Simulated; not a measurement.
# Ta6Au2, a composed functional +U: a self-consistent calculation at fixed positions

Program: an electronic-structure code (development build), plane waves with its own PAW datasets. The cell matches entry 1510309 of the Crystallography Open Database, at 1.007 times its volume per atom.

## Input

Lengths are in Å, energies in eV and positions fractional. Keys for the starting density, mixing and convergence are left out.

```yaml
crystal:
  lattice:
    - [5.232522, 0.0, 0.0]
    - [0.0, 5.232522, 0.0]
    - [0.0, 0.0, 5.232522]
  atoms:
    - { symbol: Ta, position: [0.25, 0.0, 0.5] }
    - { symbol: Ta, position: [0.5, 0.75, 0.0] }
    - { symbol: Ta, position: [0.75, 0.0, 0.5] }
    - { symbol: Ta, position: [0.5, 0.25, 0.0] }
    - { symbol: Ta, position: [0.0, 0.5, 0.75] }
    - { symbol: Ta, position: [0.0, 0.5, 0.25] }
    - { symbol: Au, position: [0.0, 0.0, 0.0] }
    - { symbol: Au, position: [0.5, 0.5, 0.5] }
kpoints:
  mp_grid: { grid: [4, 4, 4], shift: [0.0, 0.0, 0.0] }
magnetization:
  spin_polarized: false
scf:
  occupations: { method: fermi_dirac }
  lower_state_search: "off"
hamiltonian:
  pseudopotentials: { kind: paw }
  xc: { exchange: pbe, correlation: lda }
  hubbard:
    projectors: all-electron-ortho-atomic
    sites: [{ species: Ta, l: d, u_eff: 5.09 }]
basis:
  ecutwfc: 420
```

## Result

- Free energy: -86549.6358 eV per cell, -10818.7045 eV per atom (its zero depends on the PAW datasets)
- Energy extrapolated to zero smearing: -86549.5416 eV per cell
- Valence electrons: 116
- k-points at the start of the run: 10
- Spin: not polarised

Electrons near each atom are the smooth valence density's integral over a sphere (radii in Å: Ta 1.40, Au 1.40). The spheres may overlap, only waves up to 11 Å⁻¹ are summed, and the values aren't ionic charges.

| Atom | Electrons |
|---|---|
| Ta 1 | 11.31 |
| Ta 2 | 11.31 |
| Ta 3 | 11.31 |
| Ta 4 | 11.31 |
| Ta 5 | 11.31 |
| Ta 6 | 11.31 |
| Au 7 | 18.20 |
| Au 8 | 18.20 |

Eigenvalues of the Hubbard occupation matrices (for one spin):

- Ta 1 5d: 0.22 0.41 0.41 0.49 0.54
- Ta 2 5d: 0.22 0.41 0.41 0.49 0.54
- Ta 3 5d: 0.22 0.41 0.41 0.49 0.54
- Ta 4 5d: 0.22 0.41 0.41 0.49 0.54
- Ta 5 5d: 0.22 0.41 0.41 0.49 0.54
- Ta 6 5d: 0.22 0.41 0.41 0.49 0.54

Long-wave Fourier components of the smooth valence density, as its integral over the cell times exp(-iG·r), in electrons:

| h k l | d, Å | Re | Im |
|---|---|---|---|
| 0 1 1 | 3.700 | 11.0 | 0.00 |
| 0 1 -1 | 3.700 | 11.0 | 0.00 |
| 1 0 1 | 3.700 | 11.0 | 0.00 |
| 1 0 -1 | 3.700 | 11.0 | 0.00 |
| 1 1 0 | 3.700 | 11.0 | 0.00 |
| 1 -1 0 | 3.700 | 11.0 | 0.00 |
| 0 0 2 | 2.616 | 32.1 | 0.00 |
| 0 2 0 | 2.616 | 32.1 | 0.00 |
| 2 0 0 | 2.616 | 32.1 | 0.00 |
| 0 1 2 | 2.340 | 18.2 | 0.00 |
| 0 1 -2 | 2.340 | 18.2 | 0.00 |
| 0 2 1 | 2.340 | -18.2 | 0.00 |
| 0 2 -1 | 2.340 | -18.2 | 0.00 |
| 1 0 2 | 2.340 | -18.2 | 0.00 |

This state isn't known to be the ground state.
